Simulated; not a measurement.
# F10As2, PBE: a self-consistent calculation at fixed positions

Program: an electronic-structure code (development build), plane waves with its own PAW datasets. The cell is strained, with displaced atoms. It was generated, and needn't be a real material.

## Input

Lengths are in Å, energies in eV and positions fractional. Keys for the starting density, mixing and convergence are left out.

```yaml
crystal:
  lattice:
    - [2.919361, 5.07396, 0.002627]
    - [-3.006347, 5.124182, 0.012234]
    - [-0.010677, 0.009536, 6.578991]
  atoms:
    - { symbol: F, position: [0.333777, 0.319296, 0.985406] }
    - { symbol: F, position: [0.657303, 0.707883, 0.471525] }
    - { symbol: F, position: [0.326094, 0.319434, 0.553255] }
    - { symbol: F, position: [0.668791, 0.679777, 0.03341] }
    - { symbol: F, position: [0.140155, 0.195802, 0.232902] }
    - { symbol: F, position: [0.844027, 0.318203, 0.772221] }
    - { symbol: F, position: [0.671995, 0.160047, 0.234482] }
    - { symbol: F, position: [0.819957, 0.846427, 0.739032] }
    - { symbol: F, position: [0.178379, 0.634831, 0.251404] }
    - { symbol: F, position: [0.332565, 0.855124, 0.782882] }
    - { symbol: As, position: [0.315556, 0.326794, 0.24517] }
    - { symbol: As, position: [0.641435, 0.671434, 0.739946] }
kpoints:
  mp_grid: { grid: [4, 4, 3], shift: [0.5, 0.5, 0.0] }
magnetization:
  spin_polarized: false
scf:
  occupations: { method: fermi_dirac }
  lower_state_search: "off"
hamiltonian:
  pseudopotentials: { kind: paw }
  xc: pbe
basis:
  ecutwfc: 420
```

## Result

- Free energy: -17790.0001 eV per cell, -1482.5000 eV per atom (its zero depends on the PAW datasets)
- Energy extrapolated to zero smearing: -17790.0001 eV per cell
- Valence electrons: 100
- k-points at the start of the run: 24
- Spin: not polarised

Electrons near each atom are the smooth valence density's integral over a sphere (radii in Å: F 0.96, As 1.40). The spheres may overlap, only waves up to 11 Å⁻¹ are summed, and the values aren't ionic charges.

| Atom | Electrons |
|---|---|
| F 1 | 6.77 |
| F 2 | 6.67 |
| F 3 | 6.59 |
| F 4 | 6.63 |
| F 5 | 6.86 |
| F 6 | 6.61 |
| F 7 | 6.65 |
| F 8 | 6.66 |
| F 9 | 6.83 |
| F 10 | 6.80 |
| As 11 | 17.40 |
| As 12 | 16.07 |

Long-wave Fourier components of the smooth valence density, as the integral over the cell of the density times exp(-iG·r), in electrons:

| h k l | d, Å | Re | Im |
|---|---|---|---|
| 0 0 1 | 6.579 | 3.07 | 0.09 |
| 0 1 0 | 5.161 | -15.1 | -1.92 |
| 1 1 0 | 5.098 | -23.2 | -1.10 |
| 1 0 0 | 5.086 | -18.5 | -1.35 |
| 0 1 1 | 4.069 | -26.1 | 0.24 |
| 0 1 -1 | 4.052 | 25.6 | -5.85 |
| 1 1 1 | 4.036 | 27.9 | 1.24 |
| 1 0 -1 | 4.026 | 24.8 | 1.72 |
| 1 1 -1 | 4.024 | -24.6 | -4.08 |
| 1 0 1 | 4.021 | -24.8 | -4.52 |
| 0 0 2 | 3.289 | -32.3 | -3.94 |
| 1 2 0 | 2.970 | 29.3 | -0.44 |
| 1 -1 0 | 2.962 | 29.5 | 8.52 |
| 2 1 0 | 2.927 | 29.0 | 4.92 |

This state isn't known to be the ground state.
